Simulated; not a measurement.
# Ba3Zr2S6Se, a composed functional: a self-consistent calculation at fixed positions

Program: an electronic-structure code (development build), plane waves with its own PAW datasets. The cell is a crystal's, with a point defect. It was generated, and needn't be a real material.

## Input

Lengths are in Å, energies in eV and positions fractional. Keys for the starting density, mixing and convergence are left out.

```yaml
crystal:
  lattice:
    - [-0.00396, 4.895781, 0.012363]
    - [4.869717, -0.00396, -0.02976]
    - [2.508799, 2.414372, -12.41832]
  atoms:
    - { symbol: Ba, position: [0.004591, 0.011533, 0.99047] }
    - { symbol: Ba, position: [0.174108, 0.155987, 0.647555] }
    - { symbol: Ba, position: [0.812195, 0.773054, 0.366458] }
    - { symbol: Zr, position: [0.41072, 0.419226, 0.188363] }
    - { symbol: Zr, position: [0.627044, 0.584529, 0.809538] }
    - { symbol: S, position: [0.914998, 0.367727, 0.193624] }
    - { symbol: S, position: [0.404852, 0.893702, 0.194059] }
    - { symbol: S, position: [0.099367, 0.594822, 0.808475] }
    - { symbol: S, position: [0.609371, 0.107956, 0.813599] }
    - { symbol: S, position: [0.298833, 0.289325, 0.402747] }
    - { symbol: Se, position: [0.677732, 0.688382, 0.59041] }
    - { symbol: S, position: [0.46473, 0.505191, 0.004714] }
kpoints:
  mp_grid: { grid: [4, 4, 2], shift: [0.5, 0.5, 0.0] }
magnetization:
  spin_polarized: false
scf:
  occupations: { method: fermi_dirac }
  lower_state_search: "off"
hamiltonian:
  pseudopotentials: { kind: paw }
  xc: { exchange: r2scan, correlation: pbesol }
basis:
  ecutwfc: 500
```

## Result

- Free energy: -37288.8261 eV per cell, -3107.4022 eV per atom (its zero depends on the PAW datasets)
- Energy extrapolated to zero smearing: -37288.8237 eV per cell
- Valence electrons: 106
- k-points at the start of the run: 16
- Spin: not polarised

Electrons near each atom are the smooth valence density's integral over a sphere (radii in Å: Ba 1.40, Zr 1.40, S 1.32, Se 1.40). The spheres may overlap, only waves up to 11 Å⁻¹ are summed, and the values aren't ionic charges.

| Atom | Electrons |
|---|---|
| Ba 1 | 7.32 |
| Ba 2 | 7.37 |
| Ba 3 | 7.39 |
| Zr 4 | 10.27 |
| Zr 5 | 10.25 |
| S 6 | 5.58 |
| S 7 | 5.60 |
| S 8 | 5.64 |
| S 9 | 5.65 |
| S 10 | 5.36 |
| Se 11 | 15.19 |
| S 12 | 5.66 |

Long-wave Fourier components of the smooth valence density, as its integral over the cell times exp(-iG·r), in electrons:

| h k l | d, Å | Re | Im |
|---|---|---|---|
| 0 0 1 | 12.409 | 1.98 | 5.84 |
| 0 0 2 | 6.204 | -11.7 | -7.34 |
| 1 0 0 | 4.808 | -13.4 | 8.66 |
| 1 0 1 | 4.799 | -11.2 | -8.10 |
| 0 1 1 | 4.789 | -9.97 | -8.99 |
| 0 1 0 | 4.767 | -15.0 | 8.32 |
| 1 0 -1 | 4.223 | 10.4 | -7.29 |
| 0 1 2 | 4.219 | 7.54 | 6.62 |
| 1 0 2 | 4.204 | 3.53 | 7.69 |
| 0 1 -1 | 4.174 | 7.63 | -8.00 |
| 0 0 3 | 4.136 | -7.16 | 8.66 |
| 0 1 3 | 3.497 | 5.99 | -0.31 |
| 1 0 -2 | 3.494 | 6.04 | -2.69 |
| 1 0 3 | 3.477 | 5.91 | -5.69 |

This state isn't known to be the ground state.
